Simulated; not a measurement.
# Ir6YbTlAs3, r2SCAN: a self-consistent calculation at fixed positions

Program: an electronic-structure code (development build), plane waves with its own PAW datasets. The cell is a crystal's, with a point defect. It was generated, and needn't be a real material.

## Input

Lengths are in Å, energies in eV and positions fractional. Keys for the starting density, mixing and convergence are left out.

```yaml
crystal:
  lattice:
    - [7.104064, 0.022707, -0.047709]
    - [-3.532367, 6.185317, 0.077874]
    - [-0.024878, 0.032527, 3.721373]
  atoms:
    - { symbol: Ir, position: [0.509173, 0.453359, 0.965645] }
    - { symbol: Ir, position: [0.926949, 0.461035, 0.041531] }
    - { symbol: Ir, position: [0.521409, 0.085521, 0.96928] }
    - { symbol: Yb, position: [0.987762, 0.985877, 0.997254] }
    - { symbol: Tl, position: [0.82978, 0.194324, 0.522145] }
    - { symbol: As, position: [0.390042, 0.193788, 0.46307] }
    - { symbol: As, position: [0.791959, 0.615733, 0.522651] }
    - { symbol: As, position: [0.306566, 0.648242, 0.988361] }
    - { symbol: Ir, position: [0.206431, 0.809596, 0.484598] }
    - { symbol: Ir, position: [0.60292, 0.792004, 0.524542] }
    - { symbol: Ir, position: [0.200241, 0.385625, 0.518188] }
kpoints:
  mp_grid: { grid: [3, 3, 5], shift: [0.0, 0.5, 0.5] }
magnetization:
  spin_polarized: false
scf:
  occupations: { method: gaussian, width: 0.0542 }
  lower_state_search: standard
hamiltonian:
  pseudopotentials: { kind: paw }
  xc: r2scan
basis:
  ecutwfc: 500
```

## Result

- Free energy: -111548.1756 eV per cell, -10140.7432 eV per atom (its zero depends on the PAW datasets)
- Energy extrapolated to zero smearing: -111548.1704 eV per cell
- Valence electrons: 184
- k-points at the start of the run: 23
- Spin: not polarised

Electrons near each atom are the smooth valence density's integral over a sphere (radii in Å: Ir 1.40, Yb 1.40, Tl 1.40, As 1.40). The spheres may overlap, only waves up to 11 Å⁻¹ are summed, and the values aren't ionic charges.

| Atom | Electrons |
|---|---|
| Ir 1 | 16.48 |
| Ir 2 | 16.44 |
| Ir 3 | 16.38 |
| Yb 4 | 22.21 |
| Tl 5 | 12.35 |
| As 6 | 15.12 |
| As 7 | 14.83 |
| As 8 | 15.04 |
| Ir 9 | 16.33 |
| Ir 10 | 16.44 |
| Ir 11 | 16.66 |

Long-wave Fourier components of the smooth valence density, as its integral over the cell times exp(-iG·r), in electrons:

| h k l | d, Å | Re | Im |
|---|---|---|---|
| 0 1 0 | 6.196 | -5.84 | 1.55 |
| 1 0 0 | 6.180 | -4.21 | -6.89 |
| 1 -1 0 | 6.145 | 2.80 | -0.99 |
| 0 0 1 | 3.721 | -1.61 | 5.16 |
| 1 1 0 | 3.581 | 3.36 | 4.45 |
| 1 -2 0 | 3.561 | 8.84 | -4.68 |
| 2 -1 0 | 3.552 | 6.01 | 10.1 |
| 0 1 1 | 3.215 | 1.14 | -4.81 |
| 1 -1 -1 | 3.212 | 3.21 | -5.04 |
| 1 0 -1 | 3.192 | 8.93 | 7.26 |
| 1 0 1 | 3.183 | 2.56 | -3.18 |
| 0 1 -1 | 3.165 | 4.53 | -4.00 |
| 1 -1 1 | 3.155 | -5.97 | 3.02 |
| 0 2 0 | 3.098 | 8.89 | -4.18 |

This state isn't known to be the ground state.
